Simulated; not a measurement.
# TiO3La, r2SCAN: a self-consistent calculation at fixed positions

Program: an electronic-structure code (development build), plane waves with its own PAW datasets. The cell is a known structure type with other elements put in, at an estimated volume. It was generated, and needn't be a real material.

## Input

Lengths are in Å, energies in eV and positions fractional. Keys for the starting density, mixing and convergence are left out.

```yaml
crystal:
  lattice:
    - [4.08418419, 0.0, 0.0]
    - [0.0, 4.08418419, 0.0]
    - [0.0, 0.0, 4.08418419]
  atoms:
    - { symbol: Ti, position: [0.0, 0.0, 0.0], spin: 1.0 }
    - { symbol: O, position: [0.5, 0.0, 0.0] }
    - { symbol: O, position: [0.0, 0.5, 0.0] }
    - { symbol: O, position: [0.0, 0.0, 0.5] }
    - { symbol: La, position: [0.5, 0.5, 0.5] }
kpoints:
  mp_grid: { grid: [5, 5, 5], shift: [0.5, 0.5, 0.5] }
magnetization:
  spin_polarized: true
scf:
  occupations: { method: fermi_dirac }
hamiltonian:
  pseudopotentials: { kind: paw }
  xc: r2scan
basis:
  ecutwfc: 500
```

## Result

- Free energy: -10484.0271 eV per cell, -2096.8054 eV per atom (its zero depends on the PAW datasets)
- Energy extrapolated to zero smearing: -10483.9997 eV per cell
- Valence electrons: 41
- k-points at the start of the run: 10
- Spin: collinear, with every site's spin moment under 0.01 μB

Electrons near each atom are the smooth valence density's integral over a sphere (radii in Å: Ti 1.40, O 0.95, La 1.40). The spheres may overlap, only waves up to 11 Å⁻¹ are summed, and the values aren't ionic charges.

| Atom | Electrons |
|---|---|
| Ti 1 | 11.50 |
| O 2 | 5.70 |
| O 3 | 5.70 |
| O 4 | 5.70 |
| La 5 | 8.01 |

Long-wave Fourier components of the smooth valence density, as its integral over the cell times exp(-iG·r), in electrons:

| h k l | d, Å | Re | Im |
|---|---|---|---|
| 0 0 1 | 4.084 | 8.07 | 0.00 |
| 0 1 0 | 4.084 | 8.07 | 0.00 |
| 1 0 0 | 4.084 | 8.07 | 0.00 |
| 0 1 1 | 2.888 | 6.29 | 0.00 |
| 0 1 -1 | 2.888 | 6.29 | 0.00 |
| 1 0 1 | 2.888 | 6.29 | 0.00 |
| 1 0 -1 | 2.888 | 6.29 | 0.00 |
| 1 1 0 | 2.888 | 6.29 | 0.00 |
| 1 -1 0 | 2.888 | 6.29 | 0.00 |
| 1 1 1 | 2.358 | -7.79 | 0.00 |
| 1 1 -1 | 2.358 | -7.79 | 0.00 |
| 1 -1 1 | 2.358 | -7.79 | 0.00 |
| 1 -1 -1 | 2.358 | -7.79 | 0.00 |
| 0 0 2 | 2.042 | 15.8 | 0.00 |

This state isn't known to be the ground state.
